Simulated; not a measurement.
# Na3F2O3Mo, PBE: a self-consistent calculation at fixed positions

Program: an electronic-structure code (development build), plane waves with its own PAW datasets. The cell is a crystal's, with a point defect. It was generated, and needn't be a real material.

## Input

Lengths are in Å, energies in eV and positions fractional. Keys for the starting density, mixing and convergence are left out.

```yaml
crystal:
  lattice:
    - [-0.000165, -3.209087, 4.616441]
    - [2.712509, -1.715764, -4.616164]
    - [5.829482, -0.000726, -0.000713]
  atoms:
    - { symbol: Na, position: [0.25531, 0.488746, 0.314472] }
    - { symbol: F, position: [0.787967, 0.957461, 0.698274] }
    - { symbol: F, position: [0.162968, 0.484865, 0.69906] }
    - { symbol: O, position: [0.259799, 0.142275, 0.168359] }
    - { symbol: O, position: [0.698749, 0.951981, 0.154031] }
    - { symbol: O, position: [0.89188, 0.610217, 0.119096] }
    - { symbol: Mo, position: [0.021611, 0.018346, 0.012516] }
    - { symbol: Na, position: [0.745079, 0.487572, 0.772709] }
    - { symbol: Na, position: [0.49883, 0.000277, 0.488366] }
kpoints:
  mp_grid: { grid: [4, 5, 4], shift: [0.5, 0.5, 0.5] }
magnetization:
  spin_polarized: false
scf:
  occupations: { method: fermi_dirac }
  lower_state_search: "off"
hamiltonian:
  pseudopotentials: { kind: paw }
  xc: pbe
basis:
  ecutwfc: 420
```

## Result

- Free energy: -12739.6779 eV per cell, -1415.5198 eV per atom (its zero depends on the PAW datasets)
- Energy extrapolated to zero smearing: -12739.6374 eV per cell
- Valence electrons: 73
- k-points at the start of the run: 40
- Spin: not polarised

Electrons near each atom are the smooth valence density's integral over a sphere (radii in Å: Na 1.40, F 0.96, O 0.95, Mo 1.40). The spheres may overlap, only waves up to 11 Å⁻¹ are summed, and the values aren't ionic charges.

| Atom | Electrons |
|---|---|
| Na 1 | 8.33 |
| F 2 | 6.71 |
| F 3 | 6.75 |
| O 4 | 5.85 |
| O 5 | 5.74 |
| O 6 | 5.72 |
| Mo 7 | 14.36 |
| Na 8 | 8.27 |
| Na 9 | 8.51 |

Long-wave Fourier components of the smooth valence density, as its integral over the cell times exp(-iG·r), in electrons:

| h k l | d, Å | Re | Im |
|---|---|---|---|
| 0 0 1 | 4.841 | 6.62 | -1.62 |
| 0 1 1 | 4.617 | 5.01 | -6.42 |
| 1 0 0 | 4.616 | 9.11 | 2.58 |
| 1 -1 0 | 4.616 | 6.23 | 7.61 |
| 1 -1 -1 | 4.045 | 16.2 | -6.68 |
| 1 0 1 | 4.044 | 4.15 | 8.25 |
| 0 1 0 | 4.043 | 6.32 | -0.27 |
| 0 1 2 | 2.911 | 23.5 | -8.97 |
| 1 0 -1 | 2.910 | 25.8 | 1.81 |
| 1 -1 1 | 2.910 | 15.8 | -11.9 |
| 1 1 1 | 2.811 | 12.1 | -1.68 |
| 1 -2 -1 | 2.811 | 18.1 | 6.21 |
| 2 -1 0 | 2.811 | 20.1 | -2.28 |
| 1 -1 -2 | 2.495 | -2.10 | -2.42 |

This state isn't known to be the ground state.
